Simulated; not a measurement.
# RbNbO3, r2SCAN: a self-consistent calculation at fixed positions

Program: an electronic-structure code (development build), plane waves with its own PAW datasets. The cell is strained, with displaced atoms. It was generated, and needn't be a real material.

## Input

Lengths are in Å, energies in eV and positions fractional. Keys for the starting density, mixing and convergence are left out.

```yaml
crystal:
  lattice:
    - [-4.036371, 0.029311, 0.010128]
    - [0.013939, -2.953012, 2.994334]
    - [-0.028817, 2.912839, 2.954446]
  atoms:
    - { symbol: Rb, position: [0.000534, 0.997181, 0.995239] }
    - { symbol: Nb, position: [0.496729, 0.515972, 0.5275] }
    - { symbol: O, position: [0.006279, 0.454005, 0.456822] }
    - { symbol: O, position: [0.509509, 0.954118, 0.481017] }
    - { symbol: O, position: [0.494348, 0.474308, 0.969585] }
kpoints:
  mp_grid: { grid: [5, 4, 4], shift: [0.0, 0.5, 0.5] }
magnetization:
  spin_polarized: false
scf:
  occupations: { method: methfessel_paxton, width: 0.2898 }
  lower_state_search: "off"
hamiltonian:
  pseudopotentials: { kind: paw }
  xc: r2scan
basis:
  ecutwfc: 500
```

## Result

- Free energy: -9552.9818 eV per cell, -1910.5964 eV per atom (its zero depends on the PAW datasets)
- Energy extrapolated to zero smearing: -9552.9818 eV per cell
- Valence electrons: 40
- k-points at the start of the run: 40
- Spin: not polarised

Electrons near each atom are the smooth valence density's integral over a sphere (radii in Å: Rb 1.40, Nb 1.40, O 0.95). The spheres may overlap, only waves up to 11 Å⁻¹ are summed, and the values aren't ionic charges.

| Atom | Electrons |
|---|---|
| Rb 1 | 7.56 |
| Nb 2 | 11.90 |
| O 3 | 5.73 |
| O 4 | 5.75 |
| O 5 | 5.77 |

Long-wave Fourier components of the smooth valence density, as the integral over the cell of the density times exp(-iG·r), in electrons:

| h k l | d, Å | Re | Im |
|---|---|---|---|
| 0 1 0 | 4.205 | -8.04 | 0.17 |
| 0 0 1 | 4.148 | -7.85 | 0.66 |
| 1 0 0 | 4.036 | -7.94 | -0.28 |
| 0 1 1 | 2.974 | 5.89 | -2.61 |
| 0 1 -1 | 2.933 | 6.05 | -0.13 |
| 1 -1 0 | 2.922 | 6.39 | 3.16 |
| 1 0 1 | 2.913 | 6.07 | -2.67 |
| 1 1 0 | 2.902 | 6.04 | -1.74 |
| 1 0 -1 | 2.873 | 5.88 | 2.39 |
| 1 1 1 | 2.400 | 8.36 | 6.08 |
| 1 -1 1 | 2.389 | 9.06 | -0.55 |
| 1 -1 -1 | 2.388 | 8.11 | -6.69 |
| 1 1 -1 | 2.356 | 9.02 | -0.16 |
| 0 2 0 | 2.103 | 14.7 | 3.91 |

This state isn't known to be the ground state.
